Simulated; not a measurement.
# SnSe4Cu2Zn, a composed functional: a self-consistent calculation at fixed positions

Program: an electronic-structure code (development build), plane waves with its own PAW datasets. The cell is a known structure type with other elements put in, at an estimated volume. It was generated, and needn't be a real material.

## Input

Lengths are in Å, energies in eV and positions fractional. Keys for the starting density, mixing and convergence are left out.

```yaml
crystal:
  lattice:
    - [0.0, 5.661993, 0.0]
    - [5.661993, 0.0, 0.0]
    - [2.830997, 2.830997, -5.545573]
  atoms:
    - { symbol: Sn, position: [0.5, 0.5, 0.0] }
    - { symbol: Se, position: [0.3973, 0.3973, 0.7236] }
    - { symbol: Se, position: [0.6027, 0.1209, 0.2764] }
    - { symbol: Se, position: [0.8791, 0.8791, 0.7236] }
    - { symbol: Se, position: [0.1209, 0.6027, 0.2764] }
    - { symbol: Cu, position: [0.75, 0.25, 0.5] }
    - { symbol: Cu, position: [0.25, 0.75, 0.5] }
    - { symbol: Zn, position: [0.0, 0.0, 0.0] }
kpoints:
  mp_grid: { grid: [2, 2, 2], shift: [0, 0, 0] }
magnetization:
  spin_polarized: false
scf:
  occupations: { method: cold, width: 0.2432 }
hamiltonian:
  pseudopotentials: { kind: paw }
  xc:
    exchange: pbe
    correlation: pbe
    exx: { coeff: 0.412, omega: 0.266 }
basis:
  ecutwfc: 420
```

## Result

The hybrid ran on the mesh above. Its free energy and density were then corrected to a 4×4×3 mesh, by adding the change that a PBE run showed between the two meshes.

- Free energy: -44487.5372 eV per cell, -5560.9422 eV per atom (its zero depends on the PAW datasets)
- Valence electrons: 128
- k-points at the start of the run: 4
- Spin: not polarised

Electrons near each atom are the smooth valence density's integral over a sphere (radii in Å: Sn 1.40, Se 1.40, Cu 1.40, Zn 1.40). The spheres may overlap, only waves up to 11 Å⁻¹ are summed, and the values aren't ionic charges.

| Atom | Electrons |
|---|---|
| Sn 1 | 12.38 |
| Se 2 | 15.24 |
| Se 3 | 15.24 |
| Se 4 | 15.24 |
| Se 5 | 15.24 |
| Cu 6 | 18.78 |
| Cu 7 | 18.78 |
| Zn 8 | 11.01 |

Long-wave Fourier components of the smooth valence density, as its integral over the cell times exp(-iG·r), in electrons:

| h k l | d, Å | Re | Im |
|---|---|---|---|
| 0 0 1 | 5.546 | -22.2 | 0.00 |
| 0 1 1 | 5.043 | -2.81 | 0.00 |
| 1 0 1 | 5.043 | -2.81 | 0.00 |
| 0 1 0 | 5.043 | -2.81 | 0.00 |
| 1 0 0 | 5.043 | -2.81 | 0.00 |
| 1 1 1 | 4.004 | -13.0 | 0.00 |
| 1 -1 0 | 4.004 | -13.0 | 0.00 |
| 1 -1 -1 | 3.246 | 47.7 | -45.1 |
| 1 1 0 | 3.246 | 47.7 | 45.1 |
| 1 -1 1 | 3.246 | 47.7 | 45.1 |
| 1 1 2 | 3.246 | 47.7 | -45.1 |
| 0 1 2 | 3.096 | 2.51 | 0.00 |
| 0 1 -1 | 3.096 | 2.51 | 0.00 |
| 1 0 2 | 3.096 | 2.51 | 0.00 |

This state isn't known to be the ground state.
